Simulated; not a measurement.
# AuLu, r2SCAN: a self-consistent calculation at fixed positions

Program: an electronic-structure code (development build), plane waves with its own PAW datasets. The cell matches entry 1510226 of the Crystallography Open Database, at 1.014 times its volume per atom.

## Input

Lengths are in Å, energies in eV and positions fractional. Keys for the starting density, mixing and convergence are left out.

```yaml
crystal:
  lattice:
    - [3.511116, 0.0, 0.0]
    - [0.0, 3.511116, 0.0]
    - [0.0, 0.0, 3.511116]
  atoms:
    - { symbol: Au, position: [0.0, 0.0, 0.0] }
    - { symbol: Lu, position: [0.5, 0.5, 0.5] }
kpoints:
  mp_grid: { grid: [5, 5, 5], shift: [0.5, 0.5, 0.5] }
magnetization:
  spin_polarized: false
scf:
  occupations: { method: fermi_dirac }
  lower_state_search: "off"
hamiltonian:
  pseudopotentials: { kind: paw }
  xc: r2scan
basis:
  ecutwfc: 500
```

## Result

- Free energy: -27908.9982 eV per cell, -13954.4991 eV per atom (its zero depends on the PAW datasets)
- Energy extrapolated to zero smearing: -27908.9732 eV per cell
- Valence electrons: 44
- k-points at the start of the run: 10
- Spin: not polarised

Electrons near each atom are the smooth valence density's integral over a sphere (radii in Å: Au 1.40, Lu 1.40). The spheres may overlap, only waves up to 11 Å⁻¹ are summed, and the values aren't ionic charges.

| Atom | Electrons |
|---|---|
| Au 1 | 17.94 |
| Lu 2 | 22.80 |

Long-wave Fourier components of the smooth valence density, as its integral over the cell times exp(-iG·r), in electrons:

| h k l | d, Å | Re | Im |
|---|---|---|---|
| 0 0 1 | 3.511 | -5.33 | 0.00 |
| 0 1 0 | 3.511 | -5.33 | 0.00 |
| 1 0 0 | 3.511 | -5.33 | 0.00 |
| 0 1 1 | 2.483 | 24.7 | 0.00 |
| 0 1 -1 | 2.483 | 24.7 | 0.00 |
| 1 0 1 | 2.483 | 24.7 | 0.00 |
| 1 0 -1 | 2.483 | 24.7 | 0.00 |
| 1 1 0 | 2.483 | 24.7 | 0.00 |
| 1 -1 0 | 2.483 | 24.7 | 0.00 |
| 1 1 1 | 2.027 | -5.70 | 0.00 |
| 1 1 -1 | 2.027 | -5.70 | 0.00 |
| 1 -1 1 | 2.027 | -5.70 | 0.00 |
| 1 -1 -1 | 2.027 | -5.70 | 0.00 |
| 0 0 2 | 1.756 | 16.3 | 0.00 |

This state isn't known to be the ground state.
